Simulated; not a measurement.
# O2NaCu, a composed functional: a self-consistent calculation at fixed positions

Program: an electronic-structure code (development build), plane waves with its own PAW datasets. The cell is strained, with displaced atoms. It was generated, and needn't be a real material.

## Input

Lengths are in Å, energies in eV and positions fractional. Keys for the starting density, mixing and convergence are left out.

```yaml
crystal:
  lattice:
    - [2.739721, 0.062224, -0.019271]
    - [1.488291, 5.398343, -0.013255]
    - [1.345347, -0.00546, 3.168563]
  atoms:
    - { symbol: O, position: [0.336394, 0.250501, 0.984007], spin: 0.0 }
    - { symbol: O, position: [0.614915, 0.75454, 0.0921], spin: 0.0 }
    - { symbol: Na, position: [0.010183, 0.512003, 0.495443], spin: 0.0 }
    - { symbol: Cu, position: [0.02589, 0.989451, 0.986963], spin: 1.0 }
kpoints:
  mp_grid: { grid: [5, 2, 3], shift: [0, 0, 0] }
magnetization:
  spin_polarized: true
scf:
  occupations: { method: gaussian, width: 0.1393 }
hamiltonian:
  pseudopotentials: { kind: paw }
  xc:
    exchange: pbe
    correlation: pbe
    exx: { coeff: 0.28, omega: 0.311 }
basis:
  ecutwfc: 420
```

## Result

The hybrid ran on the mesh above. Its free energy and density were then corrected to a 7×4×6 mesh, by adding the change that a PBE run showed between the two meshes.

- Free energy: -9242.9352 eV per cell, -2310.7338 eV per atom (its zero depends on the PAW datasets)
- Valence electrons: 40
- k-points at the start of the run: 16
- Spin: collinear, with every site's spin moment under 0.01 μB

Electrons near each atom are the smooth valence density's integral over a sphere (radii in Å: O 0.95, Na 1.40, Cu 1.40). The spheres may overlap, only waves up to 11 Å⁻¹ are summed, and the values aren't ionic charges.

| Atom | Electrons |
|---|---|
| O 1 | 5.59 |
| O 2 | 5.65 |
| Na 3 | 8.59 |
| Cu 4 | 19.15 |

Long-wave Fourier components of the smooth valence density, as its integral over the cell times exp(-iG·r), in electrons:

| h k l | d, Å | Re | Im |
|---|---|---|---|
| 0 1 0 | 5.363 | 9.26 | 1.71 |
| 0 0 1 | 3.178 | 16.3 | -1.08 |
| 0 1 -1 | 2.748 | 17.5 | -1.43 |
| 0 1 1 | 2.720 | 22.7 | 1.00 |
| 0 2 0 | 2.681 | 11.5 | 1.11 |
| 1 1 0 | 2.486 | 0.98 | -1.26 |
| 1 1 1 | 2.455 | 11.9 | -0.14 |
| 1 0 0 | 2.435 | 14.0 | -3.22 |
| 1 0 1 | 2.417 | 4.21 | -0.57 |
| 1 2 0 | 2.110 | 21.3 | -1.06 |
| 1 2 1 | 2.085 | 8.37 | 1.39 |
| 0 2 -1 | 2.061 | 0.49 | 0.33 |
| 0 2 1 | 2.038 | 0.41 | 4.62 |
| 1 -1 0 | 2.021 | 10.3 | -1.88 |

This state isn't known to be the ground state.
